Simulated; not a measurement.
# PtAs2Cl6, a composed functional: a self-consistent calculation at fixed positions

Program: an electronic-structure code (development build), plane waves with its own PAW datasets. The cell is a known structure type with other elements put in, at an estimated volume, with no exact symmetry. It was generated, and needn't be a real material.

## Input

Lengths are in Å, energies in eV and positions fractional. Keys for the starting density, mixing and convergence are left out.

```yaml
crystal:
  lattice:
    - [0.00090079, 4.55183155, 4.5487552]
    - [4.53333121, 0.01327758, 4.53637941]
    - [4.54914427, 4.55526782, -0.00253548]
  atoms:
    - { symbol: Pt, position: [0.981042, 0.019253, 0.003266] }
    - { symbol: As, position: [0.242274, 0.232156, 0.221698] }
    - { symbol: As, position: [0.757282, 0.730192, 0.759027] }
    - { symbol: Cl, position: [0.794015, 0.241791, 0.22804] }
    - { symbol: Cl, position: [0.249198, 0.777187, 0.212492] }
    - { symbol: Cl, position: [0.225271, 0.777954, 0.771289] }
    - { symbol: Cl, position: [0.771802, 0.256737, 0.776915] }
    - { symbol: Cl, position: [0.24796, 0.239614, 0.749427] }
    - { symbol: Cl, position: [0.7361, 0.782904, 0.235382] }
kpoints:
  mp_grid: { grid: [4, 4, 4], shift: [0.0, 0.0, 0.0] }
magnetization:
  spin_polarized: false
scf:
  occupations: { method: fermi_dirac }
  lower_state_search: "off"
hamiltonian:
  pseudopotentials: { kind: paw }
  xc: { exchange: r2scan, correlation: pbesol }
basis:
  ecutwfc: 500
```

## Result

- Free energy: -28805.6344 eV per cell, -3200.6260 eV per atom (its zero depends on the PAW datasets)
- Energy extrapolated to zero smearing: -28805.5325 eV per cell
- Valence electrons: 90
- k-points at the start of the run: 36
- Spin: not polarised

Electrons near each atom are the smooth valence density's integral over a sphere (radii in Å: Pt 1.40, As 1.40, Cl 1.28). The spheres may overlap, only waves up to 11 Å⁻¹ are summed, and the values aren't ionic charges.

| Atom | Electrons |
|---|---|
| Pt 1 | 18.39 |
| As 2 | 13.43 |
| As 3 | 13.42 |
| Cl 4 | 6.55 |
| Cl 5 | 6.38 |
| Cl 6 | 6.41 |
| Cl 7 | 6.67 |
| Cl 8 | 6.32 |
| Cl 9 | 6.35 |

Long-wave Fourier components of the smooth valence density, as its integral over the cell times exp(-iG·r), in electrons:

| h k l | d, Å | Re | Im |
|---|---|---|---|
| 0 0 1 | 5.255 | 22.0 | 0.02 |
| 1 1 1 | 5.251 | 14.2 | -1.41 |
| 1 0 0 | 5.250 | 18.7 | 1.48 |
| 0 1 0 | 5.231 | 18.0 | -2.01 |
| 1 0 1 | 4.547 | 0.37 | 0.63 |
| 1 1 0 | 4.544 | -0.23 | -5.68 |
| 0 1 1 | 4.541 | 0.38 | -6.64 |
| 1 1 2 | 3.219 | 23.7 | 6.44 |
| 2 1 1 | 3.217 | 23.8 | 4.36 |
| 1 0 -1 | 3.217 | 24.4 | 0.08 |
| 0 1 -1 | 3.211 | 24.5 | 1.44 |
| 1 -1 0 | 3.207 | 24.1 | 0.88 |
| 1 2 1 | 3.207 | 23.1 | 4.27 |
| 2 1 2 | 2.745 | 12.4 | 2.63 |

This state isn't known to be the ground state.
